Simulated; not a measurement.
# Ni2Cl4, PBE +U: a self-consistent calculation at fixed positions

Program: an electronic-structure code (development build), plane waves with its own PAW datasets. The cell is a known structure type with other elements put in, at an estimated volume. It was generated, and needn't be a real material.

## Input

Lengths are in Å, energies in eV and positions fractional. Keys for the starting density, mixing and convergence are left out.

```yaml
crystal:
  lattice:
    - [5.55494773, 0.0, 0.0]
    - [0.0, 5.55494773, 0.0]
    - [0.0, 0.0, 3.65155421]
  atoms:
    - { symbol: Ni, position: [0.0, 0.0, 0.0], spin: 2.0 }
    - { symbol: Ni, position: [0.5, 0.5, 0.5], spin: 2.0 }
    - { symbol: Cl, position: [0.304, 0.304, 0.0] }
    - { symbol: Cl, position: [0.696, 0.696, 0.0] }
    - { symbol: Cl, position: [0.804, 0.196, 0.5] }
    - { symbol: Cl, position: [0.196, 0.804, 0.5] }
kpoints:
  mp_grid: { grid: [3, 3, 5], shift: [0.5, 0.5, 0.0] }
magnetization:
  spin_polarized: true
scf:
  occupations: { method: gaussian, width: 0.0761 }
hamiltonian:
  pseudopotentials: { kind: paw }
  xc: pbe
  hubbard:
    projectors: all-electron-ortho-atomic
    sites: [{ species: Ni, l: d, u_eff: 2.51 }]
basis:
  ecutwfc: 420
```

## Result

- Free energy: -15999.5938 eV per cell, -2666.5990 eV per atom (its zero depends on the PAW datasets)
- Energy extrapolated to zero smearing: -15999.5938 eV per cell
- Valence electrons: 64
- k-points at the start of the run: 23 (the crystal's symmetry wasn't imposed)
- Spin: collinear
- Total spin moment of the cell: about 0.0 μB

Electrons near each atom are the smooth valence density's integral over a sphere (radii in Å: Ni 1.38, Cl 1.28). The spheres may overlap, only waves up to 11 Å⁻¹ are summed, and the values aren't ionic charges. The spin moments are the program's own, from other spheres that don't overlap.

| Atom | Electrons | Spin moment, μB |
|---|---|---|
| Ni 1 | 17.35 | -1.51 |
| Ni 2 | 17.35 | 1.51 |
| Cl 3 | 6.28 | 0.05 |
| Cl 4 | 6.28 | 0.05 |
| Cl 5 | 6.28 | -0.05 |
| Cl 6 | 6.28 | -0.05 |

Long-wave Fourier components of the smooth valence density, as its integral over the cell times exp(-iG·r), in electrons:

| h k l | d, Å | Re | Im |
|---|---|---|---|
| 1 1 0 | 3.928 | 31.7 | 0.00 |
| 1 -1 0 | 3.928 | 31.7 | 0.00 |
| 0 1 1 | 3.051 | 22.3 | 0.00 |
| 0 1 -1 | 3.051 | 22.3 | 0.00 |
| 1 0 1 | 3.051 | 22.3 | 0.00 |
| 1 0 -1 | 3.051 | 22.3 | 0.00 |
| 0 2 0 | 2.777 | 16.4 | 0.00 |
| 2 0 0 | 2.777 | 16.4 | 0.00 |
| 1 1 1 | 2.674 | -10.4 | 0.00 |
| 1 1 -1 | 2.674 | -10.4 | 0.00 |
| 1 -1 1 | 2.674 | 10.4 | 0.00 |
| 1 -1 -1 | 2.674 | 10.4 | 0.00 |
| 1 2 0 | 2.484 | 6.02 | 0.00 |
| 1 -2 0 | 2.484 | -6.02 | 0.00 |

This state isn't known to be the ground state.
